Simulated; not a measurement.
# F6NiCr, PBEsol with spin-orbit coupling: a self-consistent calculation at fixed positions

Program: an electronic-structure code (development build), plane waves with its own PAW datasets. The cell is a known structure type with other elements put in, at an estimated volume. It was generated, and needn't be a real material.

## Input

Lengths are in Å, energies in eV and positions fractional. Keys for the starting density, mixing and convergence are left out.

```yaml
crystal:
  lattice:
    - [4.96665442, 0.0, 0.0]
    - [-2.48332771, 4.30125025, 0.0]
    - [0.0, -2.86749685, 4.62838563]
  atoms:
    - { symbol: F, position: [0.239, 0.888, 0.76] }
    - { symbol: F, position: [0.872, 0.111, 0.76] }
    - { symbol: F, position: [0.649, 0.521, 0.76] }
    - { symbol: F, position: [0.761, 0.112, 0.24] }
    - { symbol: F, position: [0.128, 0.889, 0.24] }
    - { symbol: F, position: [0.351, 0.479, 0.24] }
    - { symbol: Ni, position: [0.0, 0.0, 0.0], spin: 2, spin_axis: [0.12014, -0.9663, -0.22768] }
    - { symbol: Cr, position: [0.5, 0.0, 0.5], spin: 3, spin_axis: [0.12014, -0.9663, -0.22768] }
kpoints:
  mp_grid: { grid: [5, 5, 4], shift: [0.0, 0.0, 0.5] }
magnetization:
  noncollinear: true
  spin_orbit: true
scf:
  occupations: { method: fermi_dirac, width: 0.0196 }
hamiltonian:
  pseudopotentials: { kind: paw_fr }
  xc: pbesol
basis:
  ecutwfc: 420
```

## Result

- Free energy: -13956.5004 eV per cell, -1744.5625 eV per atom (its zero depends on the PAW datasets)
- Energy extrapolated to zero smearing: -13956.4919 eV per cell
- Valence electrons: 74
- k-points at the start of the run: 50
- Spin: spinor wavefunctions
- Total spin moment of the cell: about (-0.5, -0.1, -4.0) μB

Electrons near each atom are the smooth valence density's integral over a sphere (radii in Å: F 0.96, Ni 1.38, Cr 1.40). The spheres may overlap, only waves up to 11 Å⁻¹ are summed, and the values aren't ionic charges. The spin moments are the program's own, under a smooth weight round each atom that overlaps its neighbours', so an atom can show some of a neighbour's spin and they needn't add up to the total.

| Atom | Electrons | Spin moment (x, y, z), μB |
|---|---|---|
| F 1 | 6.69 | -0.03, -0.01, -0.20 |
| F 2 | 6.69 | -0.03, -0.01, -0.20 |
| F 3 | 6.69 | -0.02, -0.01, -0.20 |
| F 4 | 6.69 | -0.03, -0.01, -0.20 |
| F 5 | 6.69 | -0.03, -0.01, -0.20 |
| F 6 | 6.69 | -0.02, -0.01, -0.20 |
| Ni 7 | 18.86 | -0.13, -0.03, -1.01 |
| Cr 8 | 13.45 | -0.31, -0.06, -2.47 |

Long-wave Fourier components of the smooth valence density, as its integral over the cell times exp(-iG·r), in electrons:

| h k l | d, Å | Re | Im |
|---|---|---|---|
| 0 0 1 | 4.628 | 6.64 | 0.00 |
| 1 -1 0 | 4.109 | 6.33 | 0.00 |
| 1 0 0 | 4.109 | 6.33 | 0.00 |
| 0 1 -1 | 4.109 | 6.33 | 0.00 |
| 0 1 0 | 3.656 | 30.8 | 0.00 |
| 1 -1 1 | 3.656 | 30.8 | 0.00 |
| 1 0 -1 | 3.656 | 30.8 | 0.00 |
| 1 -1 -1 | 2.701 | 15.9 | 0.00 |
| 1 0 1 | 2.701 | 15.9 | 0.00 |
| 0 1 -2 | 2.701 | 15.9 | 0.00 |
| 1 -2 1 | 2.483 | 7.18 | 0.00 |
| 1 1 -1 | 2.483 | 7.18 | 0.00 |
| 2 -1 0 | 2.483 | 7.18 | 0.00 |
| 0 1 1 | 2.333 | 3.06 | 0.00 |

This state isn't known to be the ground state.
